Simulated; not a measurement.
# O4K2Co2H, B3LYP: a self-consistent calculation at fixed positions

Program: an electronic-structure code (development build), plane waves with its own PAW datasets. The cell is a crystal's, with a point defect. It was generated, and needn't be a real material.

## Input

Lengths are in Å, energies in eV and positions fractional. Keys for the starting density, mixing and convergence are left out.

```yaml
crystal:
  lattice:
    - [3.787619, 0.007586, 0.009343]
    - [0.007586, 3.772716, 0.015602]
    - [0.019387, 0.032375, 7.894592]
  atoms:
    - { symbol: O, position: [0.748924, 0.277706, 0.996428] }
    - { symbol: O, position: [0.246475, 0.770433, 0.999072] }
    - { symbol: K, position: [0.241224, 0.254179, 0.665245] }
    - { symbol: K, position: [0.744734, 0.76203, 0.338258] }
    - { symbol: Co, position: [0.250044, 0.275748, 0.083287] }
    - { symbol: Co, position: [0.758334, 0.751081, 0.92963] }
    - { symbol: O, position: [0.247612, 0.247524, 0.317768] }
    - { symbol: O, position: [0.741402, 0.749614, 0.686739] }
    - { symbol: H, position: [0.616308, 0.470718, 0.065535] }
kpoints:
  mp_grid: { grid: [3, 3, 2], shift: [0, 0, 0] }
magnetization:
  spin_polarized: false
scf:
  occupations: { method: fermi_dirac }
hamiltonian:
  pseudopotentials: { kind: paw }
  xc: b3lyp
basis:
  ecutwfc: 420
```

## Result

The hybrid ran on the mesh above. Its free energy and density were then corrected to a 5×5×3 mesh, by adding the change that a BLYP run showed between the two meshes.

- Free energy: -15639.9060 eV per cell, -1737.7673 eV per atom (its zero depends on the PAW datasets)
- Valence electrons: 77
- k-points at the start of the run: 10
- Spin: not polarised

Electrons near each atom are the smooth valence density's integral over a sphere (radii in Å: O 0.95, K 1.40, Co 1.39, H 0.66). The spheres may overlap, only waves up to 11 Å⁻¹ are summed, and the values aren't ionic charges.

| Atom | Electrons |
|---|---|
| O 1 | 5.92 |
| O 2 | 5.74 |
| K 3 | 7.90 |
| K 4 | 7.92 |
| Co 5 | 17.33 |
| Co 6 | 17.42 |
| O 7 | 5.62 |
| O 8 | 5.57 |
| H 9 | 1.03 |

Long-wave Fourier components of the smooth valence density, as the integral over the cell of the density times exp(-iG·r), in electrons:

| h k l | d, Å | Re | Im |
|---|---|---|---|
| 0 0 1 | 7.894 | 27.6 | -1.19 |
| 0 0 2 | 3.947 | 13.3 | -1.17 |
| 1 0 0 | 3.788 | 0.22 | 0.28 |
| 0 1 0 | 3.773 | -2.67 | 0.11 |
| 1 0 1 | 3.421 | -11.4 | 1.41 |
| 0 1 1 | 3.415 | -14.3 | 1.42 |
| 1 0 -1 | 3.408 | 11.9 | 0.22 |
| 0 1 -1 | 3.393 | 8.89 | -0.08 |
| 1 0 2 | 2.740 | -21.2 | 2.43 |
| 0 1 2 | 2.739 | -22.9 | 4.20 |
| 1 0 -2 | 2.726 | 21.6 | 1.18 |
| 0 1 -2 | 2.716 | 19.6 | -0.84 |
| 1 1 0 | 2.678 | -32.1 | 0.91 |
| 1 -1 0 | 2.668 | 32.7 | 0.63 |

This state isn't known to be the ground state. Spin polarisation was switched off, and a magnetic state may lie much lower.
